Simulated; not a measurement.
# BICl, PBE: a self-consistent calculation at fixed positions

Program: an electronic-structure code (development build), plane waves with its own PAW datasets. The system is an isolated atom, molecule or cluster in a periodic box.

## Input

Lengths are in Å, energies in eV and positions fractional. Keys for the starting density, mixing and convergence are left out.

```yaml
crystal:
  lattice:
    - [7.722306, 0.0, 0.0]
    - [0.0, 7.806785, 0.0]
    - [0.0, 0.0, 11.597337]
  atoms:
    - { symbol: B, position: [0.491988725, 0.486664816, 0.511123715] }
    - { symbol: I, position: [0.502980216, 0.48929887, 0.32759999] }
    - { symbol: Cl, position: [0.508011275, 0.513335184, 0.67240001] }
kpoints:
  mp_grid: { grid: [1, 1, 1], shift: [0.0, 0.0, 0.0] }
magnetization:
  spin_polarized: false
scf:
  occupations: { method: fermi_dirac, width: 0.0492 }
  lower_state_search: "off"
hamiltonian:
  pseudopotentials: { kind: paw }
  xc: pbe
basis:
  ecutwfc: 420
```

## Result

- Free energy: -8745.8628 eV per cell, -2915.2876 eV per atom (its zero depends on the PAW datasets)
- Energy extrapolated to zero smearing: -8745.8128 eV per cell
- Valence electrons: 27
- k-points at the start of the run: 1
- Spin: not polarised

Electrons near each atom are the smooth valence density's integral over a sphere (radii in Å: B 1.15, I 1.40, Cl 1.28). The spheres may overlap, only waves up to 11 Å⁻¹ are summed, and the values aren't ionic charges.

| Atom | Electrons |
|---|---|
| B 1 | 2.52 |
| I 2 | 15.09 |
| Cl 3 | 6.18 |

Long-wave Fourier components of the smooth valence density, as its integral over the cell times exp(-iG·r), in electrons:

| h k l | d, Å | Re | Im |
|---|---|---|---|
| 0 0 1 | 11.597 | -13.6 | -8.24 |
| 0 1 0 | 7.807 | -24.3 | -0.76 |
| 1 0 0 | 7.722 | -24.3 | 0.44 |
| 0 1 1 | 6.476 | 10.9 | 8.17 |
| 0 1 -1 | 6.476 | 13.5 | -7.14 |
| 1 0 1 | 6.428 | 12.2 | 7.57 |
| 1 0 -1 | 6.428 | 12.2 | -7.74 |
| 0 0 2 | 5.799 | -9.09 | 6.88 |
| 1 1 0 | 5.490 | 21.9 | 0.29 |
| 1 -1 0 | 5.490 | 22.0 | -1.11 |
| 1 1 1 | 4.962 | -9.80 | -7.57 |
| 1 1 -1 | 4.962 | -12.1 | 6.83 |
| 1 -1 1 | 4.962 | -12.2 | -6.58 |
| 1 -1 -1 | 4.962 | -9.87 | 7.67 |

This state isn't known to be the ground state.
